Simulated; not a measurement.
# Os4Cr12, PBE: a self-consistent calculation at fixed positions

Program: an electronic-structure code (development build), plane waves with its own PAW datasets. The cell is a slab in vacuum. It was generated, and needn't be a real material.

## Input

Lengths are in Å, energies in eV and positions fractional. Keys for the starting density, mixing and convergence are left out.

```yaml
crystal:
  lattice:
    - [6.675236, 0.0, 0.0]
    - [-0.046493, -4.678024, 0.0]
    - [0.0, 0.0, 17.604543]
  atoms:
    - { symbol: Os, position: [0.072613, 0.009236, 0.016078] }
    - { symbol: Os, position: [0.537113, 0.031746, 0.211735] }
    - { symbol: Os, position: [0.580775, 0.503281, 0.01697] }
    - { symbol: Os, position: [0.018893, 0.523977, 0.212605] }
    - { symbol: Cr, position: [0.686615, 0.496582, 0.170287] }
    - { symbol: Cr, position: [0.2103, 0.49142, 0.3521] }
    - { symbol: Cr, position: [0.681688, 0.019112, 0.076332] }
    - { symbol: Cr, position: [0.194192, 0.028059, 0.267512] }
    - { symbol: Cr, position: [0.934425, 0.494883, 0.069331] }
    - { symbol: Cr, position: [0.442153, 0.516163, 0.246579] }
    - { symbol: Cr, position: [0.947429, 0.97572, 0.168847] }
    - { symbol: Cr, position: [0.440773, 0.024541, 0.358905] }
    - { symbol: Cr, position: [0.301802, 0.73356, 0.117461] }
    - { symbol: Cr, position: [0.817669, 0.773298, 0.31279] }
    - { symbol: Cr, position: [0.307408, 0.25339, 0.133158] }
    - { symbol: Cr, position: [0.830924, 0.250767, 0.308982] }
kpoints:
  mp_grid: { grid: [3, 4, 1], shift: [0.5, 0.5, 0.0] }
magnetization:
  spin_polarized: false
scf:
  occupations: { method: fermi_dirac }
  lower_state_search: "off"
hamiltonian:
  pseudopotentials: { kind: paw }
  xc: pbe
basis:
  ecutwfc: 420
```

## Result

- Free energy: -86052.5410 eV per cell, -5378.2838 eV per atom (its zero depends on the PAW datasets)
- Energy extrapolated to zero smearing: -86052.0419 eV per cell
- Valence electrons: 232
- k-points at the start of the run: 6
- Spin: not polarised

Electrons near each atom are the smooth valence density's integral over a sphere (radii in Å: Os 1.40, Cr 1.40). The spheres may overlap, only waves up to 11 Å⁻¹ are summed, and the values aren't ionic charges.

| Atom | Electrons |
|---|---|
| Os 1 | 14.48 |
| Os 2 | 15.23 |
| Os 3 | 14.53 |
| Os 4 | 15.24 |
| Cr 5 | 14.12 |
| Cr 6 | 13.13 |
| Cr 7 | 13.43 |
| Cr 8 | 13.73 |
| Cr 9 | 13.48 |
| Cr 10 | 14.00 |
| Cr 11 | 13.84 |
| Cr 12 | 13.17 |
| Cr 13 | 13.64 |
| Cr 14 | 13.47 |
| Cr 15 | 13.92 |
| Cr 16 | 13.57 |

Long-wave Fourier components of the smooth valence density, as its integral over the cell times exp(-iG·r), in electrons:

| h k l | d, Å | Re | Im |
|---|---|---|---|
| 0 0 1 | 17.605 | 67.7 | -165 |
| 0 0 2 | 8.802 | -47.2 | -43.3 |
| 1 0 0 | 6.675 | 0.81 | 0.14 |
| 1 0 1 | 6.241 | 1.46 | 10.3 |
| 1 0 -1 | 6.241 | 6.95 | 8.79 |
| 0 0 3 | 5.868 | 19.2 | -3.59 |
| 1 0 2 | 5.319 | 8.31 | 3.70 |
| 1 0 -2 | 5.319 | -4.71 | 6.09 |
| 0 1 0 | 4.678 | -0.42 | -4.84 |
| 0 1 1 | 4.521 | -7.62 | 0.88 |
| 0 1 -1 | 4.521 | 0.21 | 0.88 |
| 1 0 3 | 4.407 | 4.24 | 5.84 |
| 1 0 -3 | 4.407 | 7.73 | 2.59 |
| 0 0 4 | 4.401 | 0.73 | -29.1 |

This state isn't known to be the ground state.
